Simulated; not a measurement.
# Br6Ir2, r2SCAN: a self-consistent calculation at fixed positions

Program: an electronic-structure code (development build), plane waves with its own PAW datasets. The cell is strained, with displaced atoms. It was generated, and needn't be a real material.

## Input

Lengths are in Å, energies in eV and positions fractional. Keys for the starting density, mixing and convergence are left out.

```yaml
crystal:
  lattice:
    - [6.258149, -0.034125, -0.364734]
    - [3.158812, -5.622047, -0.261285]
    - [2.36686, -0.097337, -6.026745]
  atoms:
    - { symbol: Br, position: [0.403259, 0.67596, 0.231785] }
    - { symbol: Br, position: [0.948796, 0.609932, 0.772031] }
    - { symbol: Br, position: [0.540624, 0.331749, 0.789864] }
    - { symbol: Br, position: [0.07145, 0.352383, 0.260107] }
    - { symbol: Ir, position: [0.16764, 0.703803, 0.983991] }
    - { symbol: Ir, position: [0.7659, 0.378144, 0.008203] }
    - { symbol: Br, position: [0.204031, 0.011605, 0.791069] }
    - { symbol: Br, position: [0.732884, 0.028975, 0.264306] }
kpoints:
  mp_grid: { grid: [4, 3, 3], shift: [0.5, 0.5, 0.5] }
magnetization:
  spin_polarized: false
scf:
  occupations: { method: cold, width: 0.0188 }
  lower_state_search: "off"
hamiltonian:
  pseudopotentials: { kind: paw }
  xc: r2scan
basis:
  ecutwfc: 500
```

## Result

- Free energy: -40654.7263 eV per cell, -5081.8408 eV per atom (its zero depends on the PAW datasets)
- Energy extrapolated to zero smearing: -40654.7263 eV per cell
- Valence electrons: 76
- k-points at the start of the run: 18
- Spin: not polarised

Electrons near each atom are the smooth valence density's integral over a sphere (radii in Å: Br 1.40, Ir 1.40). The spheres may overlap, only waves up to 11 Å⁻¹ are summed, and the values aren't ionic charges.

| Atom | Electrons |
|---|---|
| Br 1 | 6.33 |
| Br 2 | 6.33 |
| Br 3 | 6.14 |
| Br 4 | 6.03 |
| Ir 5 | 16.12 |
| Ir 6 | 16.17 |
| Br 7 | 6.50 |
| Br 8 | 6.11 |

Long-wave Fourier components of the smooth valence density, as the integral over the cell of the density times exp(-iG·r), in electrons:

| h k l | d, Å | Re | Im |
|---|---|---|---|
| 0 0 1 | 5.877 | 32.3 | 0.28 |
| 0 1 0 | 5.603 | -16.1 | 1.64 |
| 1 0 0 | 5.077 | 9.43 | -0.29 |
| 1 1 0 | 5.072 | 18.2 | -0.14 |
| 1 1 1 | 4.884 | 17.2 | -1.49 |
| 1 0 1 | 4.792 | 10.6 | 2.43 |
| 0 1 1 | 4.113 | -13.7 | 2.59 |
| 0 1 -1 | 4.000 | -11.7 | 4.12 |
| 1 0 -1 | 3.298 | 2.96 | -1.04 |
| 1 1 -1 | 3.267 | 16.0 | -1.31 |
| 2 1 1 | 3.126 | 19.8 | 3.76 |
| 1 -1 0 | 3.125 | -19.5 | -8.42 |
| 1 2 0 | 3.121 | -15.3 | 6.51 |
| 1 1 2 | 3.118 | 10.5 | -0.92 |

This state isn't known to be the ground state.
